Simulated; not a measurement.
# K2Hg2O8, RPBE: a self-consistent calculation at fixed positions

Program: an electronic-structure code (development build), plane waves with its own PAW datasets. The cell is a known structure type with other elements put in, at an estimated volume. It was generated, and needn't be a real material.

## Input

Lengths are in Å, energies in eV and positions fractional. Keys for the starting density, mixing and convergence are left out.

```yaml
crystal:
  lattice:
    - [0.0, 5.873237, 0.0]
    - [5.873237, 0.0, 0.0]
    - [2.936618, 2.936618, -6.541715]
  atoms:
    - { symbol: K, position: [0.115, 0.365, 0.27] }
    - { symbol: K, position: [0.865, 0.615, 0.77] }
    - { symbol: Hg, position: [0.375, 0.125, 0.75] }
    - { symbol: Hg, position: [0.625, 0.875, 0.25] }
    - { symbol: O, position: [0.4182, 0.2687, 0.906] }
    - { symbol: O, position: [0.7687, 0.6758, 0.406] }
    - { symbol: O, position: [0.1758, 0.8253, 0.906] }
    - { symbol: O, position: [0.3253, 0.9182, 0.406] }
    - { symbol: O, position: [0.5818, 0.7313, 0.094] }
    - { symbol: O, position: [0.2313, 0.3242, 0.594] }
    - { symbol: O, position: [0.8242, 0.1747, 0.094] }
    - { symbol: O, position: [0.6747, 0.0818, 0.594] }
kpoints:
  mp_grid: { grid: [4, 4, 3], shift: [0.0, 0.0, 0.0] }
magnetization:
  spin_polarized: false
scf:
  occupations: { method: methfessel_paxton, width: 0.0212 }
  lower_state_search: "off"
hamiltonian:
  pseudopotentials: { kind: paw }
  xc: rpbe
total_charge: 1
basis:
  ecutwfc: 420
```

## Result

- Free energy: -35268.1899 eV per cell, -2939.0158 eV per atom (its zero depends on the PAW datasets)
- Energy extrapolated to zero smearing: -35268.1899 eV per cell
- Valence electrons: 105
- k-points at the start of the run: 26
- Spin: not polarised

Electrons near each atom are the smooth valence density's integral over a sphere (radii in Å: K 1.40, Hg 1.40, O 0.95). The spheres may overlap, only waves up to 11 Å⁻¹ are summed, and the values aren't ionic charges.

| Atom | Electrons |
|---|---|
| K 1 | 7.81 |
| K 2 | 7.81 |
| Hg 3 | 20.00 |
| Hg 4 | 20.01 |
| O 5 | 5.53 |
| O 6 | 5.53 |
| O 7 | 5.53 |
| O 8 | 5.53 |
| O 9 | 5.54 |
| O 10 | 5.54 |
| O 11 | 5.54 |
| O 12 | 5.54 |

Long-wave Fourier components of the smooth valence density, as its integral over the cell times exp(-iG·r), in electrons:

| h k l | d, Å | Re | Im |
|---|---|---|---|
| 0 1 0 | 5.358 | 21.7 | -0.64 |
| 0 1 1 | 5.358 | 21.7 | 0.64 |
| 1 0 0 | 5.358 | -21.7 | 0.64 |
| 1 0 1 | 5.358 | 21.7 | 0.64 |
| 1 1 0 | 3.506 | -41.2 | -1.44 |
| 1 -1 1 | 3.506 | 41.2 | -1.44 |
| 1 -1 -1 | 3.506 | -41.2 | -1.44 |
| 1 1 2 | 3.506 | 41.2 | -1.44 |
| 0 1 -1 | 3.501 | -19.7 | 1.53 |
| 1 0 -1 | 3.501 | -19.7 | 1.53 |
| 0 1 2 | 3.501 | -19.7 | -1.53 |
| 1 0 2 | 3.501 | 19.7 | 1.53 |
| 0 0 2 | 3.271 | -22.6 | 2.71 |
| 0 2 1 | 2.937 | 18.5 | 0.00 |

This state isn't known to be the ground state.
